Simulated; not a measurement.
# C4La2B4, a composed functional: a self-consistent calculation at fixed positions

Program: an electronic-structure code (development build), plane waves with its own PAW datasets. The cell is a known structure type with other elements put in, then strained and with its atoms displaced. It was generated, and needn't be a real material.

## Input

Lengths are in Å, energies in eV and positions fractional. Keys for the starting density, mixing and convergence are left out.

```yaml
crystal:
  lattice:
    - [5.361358, 0.06418, 0.073371]
    - [0.06418, 5.383777, -0.11092]
    - [0.052014, -0.078633, 3.979774]
  atoms:
    - { symbol: C, position: [0.183675, 0.662222, 0.483529] }
    - { symbol: C, position: [0.350131, 0.173734, 0.509008] }
    - { symbol: C, position: [0.843078, 0.341617, 0.530385] }
    - { symbol: C, position: [0.674621, 0.854575, 0.522068] }
    - { symbol: La, position: [0.009777, 0.994472, 0.014403] }
    - { symbol: La, position: [0.479403, 0.508571, 0.002049] }
    - { symbol: B, position: [0.378639, 0.874762, 0.511673] }
    - { symbol: B, position: [0.130335, 0.392784, 0.501897] }
    - { symbol: B, position: [0.605599, 0.17313, 0.487009] }
    - { symbol: B, position: [0.865493, 0.648189, 0.484364] }
kpoints:
  mp_grid: { grid: [2, 2, 3], shift: [0, 0, 0] }
magnetization:
  spin_polarized: false
scf:
  occupations: { method: fermi_dirac }
hamiltonian:
  pseudopotentials: { kind: paw }
  xc:
    exchange: pbe
    correlation: pbe
    exx: { coeff: 0.166, omega: 0.323 }
basis:
  ecutwfc: 420
```

## Result

The hybrid ran on the mesh above. Its free energy and density were then corrected to a 4×4×5 mesh, by adding the change that a PBE run showed between the two meshes.

- Free energy: -14136.3483 eV per cell, -1413.6348 eV per atom (its zero depends on the PAW datasets)
- Valence electrons: 50
- k-points at the start of the run: 8
- Spin: not polarised

Electrons near each atom are the smooth valence density's integral over a sphere (radii in Å: C 1.06, La 1.40, B 1.15). The spheres may overlap, only waves up to 11 Å⁻¹ are summed, and the values aren't ionic charges.

| Atom | Electrons |
|---|---|
| C 1 | 4.35 |
| C 2 | 4.46 |
| C 3 | 4.20 |
| C 4 | 4.24 |
| La 5 | 8.25 |
| La 6 | 8.33 |
| B 7 | 3.74 |
| B 8 | 3.88 |
| B 9 | 3.96 |
| B 10 | 3.64 |

Long-wave Fourier components of the smooth valence density, as its integral over the cell times exp(-iG·r), in electrons:

| h k l | d, Å | Re | Im |
|---|---|---|---|
| 0 1 0 | 5.379 | -0.48 | 0.40 |
| 1 0 0 | 5.359 | -0.68 | -1.59 |
| 0 0 1 | 3.976 | -7.87 | 0.07 |
| 1 1 0 | 3.844 | 5.07 | 1.39 |
| 1 -1 0 | 3.750 | 4.50 | 0.29 |
| 0 1 -1 | 3.262 | -0.21 | 0.72 |
| 1 0 1 | 3.236 | -0.12 | -1.23 |
| 1 0 -1 | 3.152 | 1.12 | -0.17 |
| 0 1 1 | 3.137 | 0.67 | 0.51 |
| 1 -1 1 | 2.796 | 11.2 | 0.03 |
| 1 1 -1 | 2.777 | 10.7 | -0.03 |
| 1 1 1 | 2.751 | 11.9 | -1.35 |
| 0 2 0 | 2.690 | 1.88 | 0.47 |
| 2 0 0 | 2.679 | 2.04 | 1.19 |

This state isn't known to be the ground state.
